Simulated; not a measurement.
# Ga8Na2, PBE: a self-consistent calculation at fixed positions

Program: an electronic-structure code (development build), plane waves with its own PAW datasets. The cell is strained, with displaced atoms. It was generated, and needn't be a real material.

## Input

Lengths are in Å, energies in eV and positions fractional. Keys for the starting density, mixing and convergence are left out.

```yaml
crystal:
  lattice:
    - [-2.120721, 2.048156, 5.476607]
    - [4.136496, 0.007741, -0.042527]
    - [0.015482, 8.29486, -0.03274]
  atoms:
    - { symbol: Ga, position: [0.753225, 0.366421, 0.326089] }
    - { symbol: Ga, position: [0.747596, 0.41702, 0.813972] }
    - { symbol: Ga, position: [0.250244, 0.66342, 0.186687] }
    - { symbol: Ga, position: [0.258855, 0.569511, 0.693572] }
    - { symbol: Na, position: [0.995872, 0.981201, 0.026028] }
    - { symbol: Na, position: [0.96591, 0.969231, 0.503984] }
    - { symbol: Ga, position: [0.487582, 0.174086, 0.607166] }
    - { symbol: Ga, position: [0.515022, 0.220603, 0.149005] }
    - { symbol: Ga, position: [0.521521, 0.780747, 0.86427] }
    - { symbol: Ga, position: [0.512873, 0.751605, 0.367574] }
kpoints:
  mp_grid: { grid: [4, 5, 3], shift: [0.5, 0.0, 0.5] }
magnetization:
  spin_polarized: false
scf:
  occupations: { method: fermi_dirac }
  lower_state_search: "off"
hamiltonian:
  pseudopotentials: { kind: paw }
  xc: pbe
basis:
  ecutwfc: 420
```

## Result

- Free energy: -33236.3289 eV per cell, -3323.6329 eV per atom (its zero depends on the PAW datasets)
- Energy extrapolated to zero smearing: -33236.2826 eV per cell
- Valence electrons: 122
- k-points at the start of the run: 30
- Spin: not polarised

Electrons near each atom are the smooth valence density's integral over a sphere (radii in Å: Ga 1.40, Na 1.40). The spheres may overlap, only waves up to 11 Å⁻¹ are summed, and the values aren't ionic charges.

| Atom | Electrons |
|---|---|
| Ga 1 | 12.39 |
| Ga 2 | 12.16 |
| Ga 3 | 12.23 |
| Ga 4 | 12.22 |
| Na 5 | 8.26 |
| Na 6 | 8.29 |
| Ga 7 | 12.31 |
| Ga 8 | 12.28 |
| Ga 9 | 12.24 |
| Ga 10 | 12.31 |

Long-wave Fourier components of the smooth valence density, as its integral over the cell times exp(-iG·r), in electrons:

| h k l | d, Å | Re | Im |
|---|---|---|---|
| 0 0 1 | 7.775 | -2.95 | -2.61 |
| 1 0 0 | 5.463 | -30.3 | 4.57 |
| 1 0 1 | 5.452 | 3.22 | -1.13 |
| 1 -1 0 | 3.895 | -17.6 | -0.18 |
| 0 0 2 | 3.888 | -17.1 | -0.34 |
| 1 0 -1 | 3.879 | 1.57 | -0.84 |
| 1 0 2 | 3.867 | -14.3 | 0.12 |
| 0 1 0 | 3.842 | -7.38 | 3.75 |
| 1 -1 1 | 3.653 | -3.96 | 3.49 |
| 0 1 1 | 3.641 | -0.88 | -0.38 |
| 1 -1 -1 | 3.333 | 3.78 | -5.40 |
| 0 1 -1 | 3.276 | -0.10 | 7.27 |
| 0 1 2 | 2.934 | 14.0 | -8.63 |
| 1 -1 2 | 2.923 | 12.3 | -0.07 |

This state isn't known to be the ground state.
